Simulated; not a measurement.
# La12, r2SCAN: a self-consistent calculation at fixed positions

Program: an electronic-structure code (development build), plane waves with its own PAW datasets. The cell is a slab in vacuum. It was generated, and needn't be a real material.

## Input

Lengths are in Å, energies in eV and positions fractional. Keys for the starting density, mixing and convergence are left out.

```yaml
crystal:
  lattice:
    - [12.073465, 0.0, 0.0]
    - [-0.058812, -6.566447, 0.0]
    - [0.0, 0.0, 23.322325]
  atoms:
    - { symbol: La, position: [0.258248, 0.408547, 0.028047] }
    - { symbol: La, position: [0.240149, 0.941745, 0.109627] }
    - { symbol: La, position: [0.212961, 0.426178, 0.193851] }
    - { symbol: La, position: [0.202353, 0.974618, 0.265813] }
    - { symbol: La, position: [0.217981, 0.460548, 0.335936] }
    - { symbol: La, position: [0.211081, 0.97741, 0.423022] }
    - { symbol: La, position: [0.760349, 0.071743, 0.05069] }
    - { symbol: La, position: [0.736783, 0.573851, 0.125386] }
    - { symbol: La, position: [0.734273, 0.146422, 0.189216] }
    - { symbol: La, position: [0.726616, 0.602379, 0.282484] }
    - { symbol: La, position: [0.714918, 0.0885, 0.335677] }
    - { symbol: La, position: [0.717436, 0.648613, 0.427989] }
kpoints:
  mp_grid: { grid: [2, 3, 1], shift: [0.5, 0.5, 0.0] }
magnetization:
  spin_polarized: false
scf:
  occupations: { method: fermi_dirac, width: 0.0202 }
  lower_state_search: "off"
hamiltonian:
  pseudopotentials: { kind: paw }
  xc: r2scan
basis:
  ecutwfc: 500
```

## Result

- Free energy: -75156.3885 eV per cell, -6263.0324 eV per atom (its zero depends on the PAW datasets)
- Energy extrapolated to zero smearing: -75156.3613 eV per cell
- Valence electrons: 132
- k-points at the start of the run: 3
- Spin: not polarised

Electrons near each atom are the smooth valence density's integral over a sphere (radii in Å: La 1.40). The spheres may overlap, only waves up to 11 Å⁻¹ are summed, and the values aren't ionic charges.

| Atom | Electrons |
|---|---|
| La 1 | 8.11 |
| La 2 | 8.15 |
| La 3 | 8.21 |
| La 4 | 8.21 |
| La 5 | 8.20 |
| La 6 | 8.11 |
| La 7 | 8.17 |
| La 8 | 8.21 |
| La 9 | 8.28 |
| La 10 | 8.22 |
| La 11 | 8.21 |
| La 12 | 8.15 |

Long-wave Fourier components of the smooth valence density, as its integral over the cell times exp(-iG·r), in electrons:

| h k l | d, Å | Re | Im |
|---|---|---|---|
| 0 0 1 | 23.322 | 11.0 | -89.6 |
| 1 0 0 | 12.073 | 3.01 | 0.64 |
| 0 0 2 | 11.661 | -12.8 | -3.09 |
| 1 0 1 | 10.722 | 2.35 | -4.67 |
| 1 0 -1 | 10.722 | -1.92 | 0.87 |
| 1 0 2 | 8.387 | -0.66 | -2.68 |
| 1 0 -2 | 8.387 | -3.55 | -1.62 |
| 0 0 3 | 7.774 | 9.32 | -21.1 |
| 0 1 0 | 6.566 | 2.29 | -4.38 |
| 1 0 3 | 6.536 | 1.78 | -1.96 |
| 1 0 -3 | 6.536 | -3.30 | -4.81 |
| 0 1 1 | 6.321 | -4.50 | -12.5 |
| 0 1 -1 | 6.321 | 1.80 | -10.6 |
| 2 0 0 | 6.037 | -92.2 | -26.6 |

This state isn't known to be the ground state.
